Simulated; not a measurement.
# Y2Pd4Si4, PBE: a self-consistent calculation at fixed positions

Program: an electronic-structure code (development build), plane waves with its own PAW datasets. The cell is disordered. It was generated, and needn't be a real material.

## Input

Lengths are in Å, energies in eV and positions fractional. Keys for the starting density, mixing and convergence are left out.

```yaml
crystal:
  lattice:
    - [5.642278, -0.420485, 0.972303]
    - [0.630154, 5.211453, -0.674821]
    - [1.130958, -0.975382, 6.045]
  atoms:
    - { symbol: "Y", position: [0.404134, 0.956928, 0.660661] }
    - { symbol: "Y", position: [0.96167, 0.766981, 0.29902] }
    - { symbol: Pd, position: [0.344195, 0.513238, 0.846273] }
    - { symbol: Pd, position: [0.58861, 0.050989, 0.159414] }
    - { symbol: Pd, position: [0.037126, 0.212012, 0.123663] }
    - { symbol: Pd, position: [0.181182, 0.421175, 0.479534] }
    - { symbol: Si, position: [0.916438, 0.887607, 0.771666] }
    - { symbol: Si, position: [0.896375, 0.506024, 0.893466] }
    - { symbol: Si, position: [0.608538, 0.452409, 0.433386] }
    - { symbol: Si, position: [0.791946, 0.24546, 0.610171] }
kpoints:
  mp_grid: { grid: [4, 4, 3], shift: [0.0, 0.0, 0.5] }
magnetization:
  spin_polarized: false
scf:
  occupations: { method: fermi_dirac }
  lower_state_search: "off"
hamiltonian:
  pseudopotentials: { kind: paw }
  xc: pbe
basis:
  ecutwfc: 420
```

## Result

- Free energy: -38134.2617 eV per cell, -3813.4262 eV per atom (its zero depends on the PAW datasets)
- Energy extrapolated to zero smearing: -38134.1947 eV per cell
- Valence electrons: 110
- k-points at the start of the run: 26
- Spin: not polarised

Electrons near each atom are the smooth valence density's integral over a sphere (radii in Å: Y 1.40, Pd 1.40, Si 1.40). The spheres may overlap, only waves up to 11 Å⁻¹ are summed, and the values aren't ionic charges.

| Atom | Electrons |
|---|---|
| Y 1 | 9.13 |
| Y 2 | 9.23 |
| Pd 3 | 17.53 |
| Pd 4 | 17.39 |
| Pd 5 | 17.51 |
| Pd 6 | 17.65 |
| Si 7 | 3.64 |
| Si 8 | 3.75 |
| Si 9 | 3.99 |
| Si 10 | 4.03 |

Long-wave Fourier components of the smooth valence density, as its integral over the cell times exp(-iG·r), in electrons:

| h k l | d, Å | Re | Im |
|---|---|---|---|
| 0 0 1 | 5.584 | 3.74 | -9.17 |
| 1 0 0 | 5.325 | 4.07 | -17.8 |
| 0 1 0 | 5.075 | -4.87 | -17.0 |
| 1 0 1 | 4.865 | 12.2 | -7.48 |
| 0 1 -1 | 4.432 | 21.3 | 12.0 |
| 1 1 0 | 3.930 | -13.8 | 17.0 |
| 1 -1 1 | 3.768 | 1.50 | 10.6 |
| 1 -1 0 | 3.462 | -3.46 | 28.7 |
| 0 1 1 | 3.317 | -0.05 | -21.3 |
| 1 1 1 | 3.302 | 10.0 | 7.43 |
| 1 0 -1 | 3.290 | -16.7 | 19.9 |
| 1 1 -1 | 3.132 | 8.49 | -16.3 |
| 1 0 2 | 2.970 | 18.8 | -8.89 |
| 1 -1 2 | 2.868 | 6.34 | 26.7 |

This state isn't known to be the ground state.
